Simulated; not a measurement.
# CuCrS2, HSE06: a self-consistent calculation at fixed positions

Program: an electronic-structure code (development build), plane waves with its own PAW datasets. The cell matches entry 9012112 of the Crystallography Open Database, at 1.002 times its volume per atom.

## Input

Lengths are in Å, energies in eV and positions fractional. Keys for the starting density, mixing and convergence are left out.

```yaml
crystal:
  lattice:
    - [1.73752263, 1.00315815, 6.2093419]
    - [-1.73752263, 1.00315815, 6.2093419]
    - [0.0, -2.0063163, 6.2093419]
  atoms:
    - { symbol: Cu, position: [0.1475, 0.1475, 0.1475], spin: 1.0 }
    - { symbol: Cr, position: [0.0, 0.0, 0.0], spin: -3.0 }
    - { symbol: S, position: [0.2661, 0.2661, 0.2661] }
    - { symbol: S, position: [0.7417, 0.7417, 0.7417] }
kpoints:
  mp_grid: { grid: [6, 6, 6], shift: [0, 0, 0] }
magnetization:
  spin_polarized: true
scf:
  occupations: { method: fermi_dirac }
hamiltonian:
  pseudopotentials: { kind: paw }
  xc: hse06
basis:
  ecutwfc: 420
```

## Result

- Free energy: -11809.0701 eV per cell, -2952.2675 eV per atom (its zero depends on the PAW datasets)
- Energy extrapolated to zero smearing: -11809.0701 eV per cell
- Valence electrons: 45
- k-points at the start of the run: 32
- Spin: collinear
- Total spin moment of the cell: about -3.0 μB

Electrons near each atom are the smooth valence density's integral over a sphere (radii in Å: Cu 1.40, Cr 1.40, S 1.32). The spheres may overlap, only waves up to 11 Å⁻¹ are summed, and the values aren't ionic charges. The spin moments are the program's own, from other spheres that don't overlap.

| Atom | Electrons | Spin moment, μB |
|---|---|---|
| Cu 1 | 18.63 | 0.00 |
| Cr 2 | 13.42 | -2.80 |
| S 3 | 5.57 | 0.09 |
| S 4 | 5.58 | 0.04 |

Long-wave Fourier components of the smooth valence density, as its integral over the cell times exp(-iG·r), in electrons:

| h k l | d, Å | Re | Im |
|---|---|---|---|
| 1 1 1 | 6.209 | -1.82 | -6.38 |
| 2 2 2 | 3.105 | 15.7 | 10.5 |
| 0 0 1 | 2.971 | 17.6 | -11.6 |
| 0 1 0 | 2.971 | 17.6 | -11.6 |
| 1 0 0 | 2.971 | 17.6 | -11.6 |
| 0 1 1 | 2.864 | 0.24 | -13.5 |
| 1 0 1 | 2.864 | 0.24 | -13.5 |
| 1 1 0 | 2.864 | 0.24 | -13.5 |
| 1 1 2 | 2.528 | 0.37 | 6.85 |
| 2 1 1 | 2.528 | 0.37 | 6.85 |
| 1 2 1 | 2.528 | 0.37 | 6.85 |
| 2 2 1 | 2.341 | 5.56 | 12.9 |
| 1 2 2 | 2.341 | 5.56 | 12.9 |
| 2 1 2 | 2.341 | 5.56 | 12.9 |

This state isn't known to be the ground state. A hybrid can settle in a wrong state on a partly filled d or f shell, so these values are doubtful.
